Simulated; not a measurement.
# Cs4YBP4, LDA: a self-consistent calculation at fixed positions

Program: an electronic-structure code (development build), plane waves with its own PAW datasets. The cell is a crystal's, with a point defect. It was generated, and needn't be a real material.

## Input

Lengths are in Å, energies in eV and positions fractional. Keys for the starting density, mixing and convergence are left out.

```yaml
crystal:
  lattice:
    - [-0.01255, 0.029033, 6.313494]
    - [7.163975, -3.812622, 3.124957]
    - [7.149814, 3.762054, -3.153571]
  atoms:
    - { symbol: Cs, position: [0.336105, 0.008645, 0.689616] }
    - { symbol: Cs, position: [0.648105, 0.995506, 0.308864] }
    - { symbol: Cs, position: [0.151556, 0.692886, 0.00907] }
    - { symbol: Cs, position: [0.837997, 0.313177, 0.984956] }
    - { symbol: "Y", position: [0.248645, 0.504411, 0.500009] }
    - { symbol: B, position: [0.75365, 0.498791, 0.493248] }
    - { symbol: P, position: [0.333291, 0.747204, 0.427727] }
    - { symbol: P, position: [0.660009, 0.255889, 0.564482] }
    - { symbol: P, position: [0.150948, 0.432976, 0.736183] }
    - { symbol: P, position: [0.836916, 0.564159, 0.264362] }
kpoints:
  mp_grid: { grid: [4, 3, 3], shift: [0.0, 0.0, 0.5] }
magnetization:
  spin_polarized: false
scf:
  occupations: { method: fermi_dirac }
  lower_state_search: "off"
hamiltonian:
  pseudopotentials: { kind: paw }
  xc: lda
total_charge: -2
basis:
  ecutwfc: 420
```

## Result

- Free energy: -28807.9277 eV per cell, -2880.7928 eV per atom (its zero depends on the PAW datasets)
- Energy extrapolated to zero smearing: -28807.9268 eV per cell
- Valence electrons: 72
- k-points at the start of the run: 19
- Spin: not polarised

Electrons near each atom are the smooth valence density's integral over a sphere (radii in Å: Cs 1.40, Y 1.40, B 1.15, P 1.39). The spheres may overlap, only waves up to 11 Å⁻¹ are summed, and the values aren't ionic charges.

| Atom | Electrons |
|---|---|
| Cs 1 | 6.72 |
| Cs 2 | 6.72 |
| Cs 3 | 6.72 |
| Cs 4 | 6.72 |
| Y 5 | 9.82 |
| B 6 | 2.36 |
| P 7 | 4.61 |
| P 8 | 4.54 |
| P 9 | 4.64 |
| P 10 | 4.63 |

Long-wave Fourier components of the smooth valence density, as its integral over the cell times exp(-iG·r), in electrons:

| h k l | d, Å | Re | Im |
|---|---|---|---|
| 0 1 1 | 7.157 | 11.2 | -0.02 |
| 0 1 0 | 6.734 | -11.1 | 0.08 |
| 0 0 1 | 6.695 | -11.6 | -0.06 |
| 1 0 -1 | 5.785 | -0.06 | 5.86 |
| 1 1 0 | 5.768 | 0.14 | 5.96 |
| 1 0 0 | 4.879 | 0.31 | -6.03 |
| 1 1 -1 | 4.835 | -0.13 | -5.88 |
| 0 2 1 | 4.054 | -18.2 | 0.45 |
| 1 -1 -1 | 4.046 | -4.84 | -5.71 |
| 0 1 2 | 4.029 | -17.6 | -0.13 |
| 1 1 1 | 4.017 | 5.79 | -5.07 |
| 1 2 0 | 4.009 | -6.32 | -5.01 |
| 1 0 -2 | 4.004 | 7.15 | -4.90 |
| 1 -1 -2 | 3.814 | -1.02 | 5.61 |

This state isn't known to be the ground state.
